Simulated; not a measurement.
# Hg2Eu6S6, PBE: a self-consistent calculation at fixed positions

Program: an electronic-structure code (development build), plane waves with its own PAW datasets. The cell is a known structure type with other elements put in, then strained and with its atoms displaced. It was generated, and needn't be a real material.

## Input

Lengths are in Å, energies in eV and positions fractional. Keys for the starting density, mixing and convergence are left out.

```yaml
crystal:
  lattice:
    - [5.885458, 3.499719, 3.141676]
    - [-5.951043, 3.554467, 3.206272]
    - [0.014621, -7.039066, 3.157365]
  atoms:
    - { symbol: Hg, position: [0.009979, 0.997624, 0.001757] }
    - { symbol: Hg, position: [0.500585, 0.501144, 0.501819] }
    - { symbol: Eu, position: [0.457612, 0.263452, 0.901599] }
    - { symbol: Eu, position: [0.899726, 0.463761, 0.266599] }
    - { symbol: Eu, position: [0.269106, 0.905608, 0.4584] }
    - { symbol: Eu, position: [0.408359, 0.759587, 0.96033] }
    - { symbol: Eu, position: [0.759062, 0.961375, 0.411553] }
    - { symbol: Eu, position: [0.958342, 0.40199, 0.757662] }
    - { symbol: S, position: [0.569472, 0.23859, 0.250518] }
    - { symbol: S, position: [0.238496, 0.566285, 0.23971] }
    - { symbol: S, position: [0.245621, 0.24536, 0.574724] }
    - { symbol: S, position: [0.747739, 0.739223, 0.078501] }
    - { symbol: S, position: [0.735681, 0.067924, 0.754533] }
    - { symbol: S, position: [0.073531, 0.752144, 0.737976] }
kpoints:
  mp_grid: { grid: [3, 3, 3], shift: [0.0, 0.0, 0.0] }
magnetization:
  spin_polarized: false
scf:
  occupations: { method: fermi_dirac }
  lower_state_search: "off"
hamiltonian:
  pseudopotentials: { kind: paw }
  xc: pbe
basis:
  ecutwfc: 420
```

## Result

- Free energy: -85612.1572 eV per cell, -6115.1541 eV per atom (its zero depends on the PAW datasets)
- Energy extrapolated to zero smearing: -85609.6449 eV per cell
- Valence electrons: 178
- k-points at the start of the run: 14
- Spin: not polarised

Electrons near each atom are the smooth valence density's integral over a sphere (radii in Å: Hg 1.40, Eu 1.40, S 1.32). The spheres may overlap, only waves up to 11 Å⁻¹ are summed, and the values aren't ionic charges.

| Atom | Electrons |
|---|---|
| Hg 1 | 18.57 |
| Hg 2 | 18.58 |
| Eu 3 | 14.83 |
| Eu 4 | 14.83 |
| Eu 5 | 14.83 |
| Eu 6 | 14.83 |
| Eu 7 | 14.82 |
| Eu 8 | 14.78 |
| S 9 | 5.36 |
| S 10 | 5.38 |
| S 11 | 5.40 |
| S 12 | 5.39 |
| S 13 | 5.35 |
| S 14 | 5.36 |

Long-wave Fourier components of the smooth valence density, as its integral over the cell times exp(-iG·r), in electrons:

| h k l | d, Å | Re | Im |
|---|---|---|---|
| 0 0 1 | 7.056 | -1.29 | 0.54 |
| 0 1 0 | 7.044 | 0.01 | 0.33 |
| 1 0 0 | 6.954 | -1.51 | -0.53 |
| 0 1 -1 | 6.077 | -0.17 | 0.26 |
| 1 0 -1 | 6.029 | 0.75 | -1.28 |
| 1 -1 0 | 5.918 | 0.65 | -1.40 |
| 1 1 -1 | 4.624 | 1.67 | -0.90 |
| 1 -1 -1 | 4.538 | 2.62 | -1.58 |
| 1 -1 1 | 4.530 | 0.62 | -0.32 |
| 1 1 0 | 4.339 | 20.5 | -2.59 |
| 0 1 1 | 4.327 | 22.2 | -0.65 |
| 1 0 1 | 4.302 | 21.6 | -3.29 |
| 0 1 -2 | 3.672 | 31.2 | 10.7 |
| 0 2 -1 | 3.667 | -30.6 | 10.4 |

This state isn't known to be the ground state.
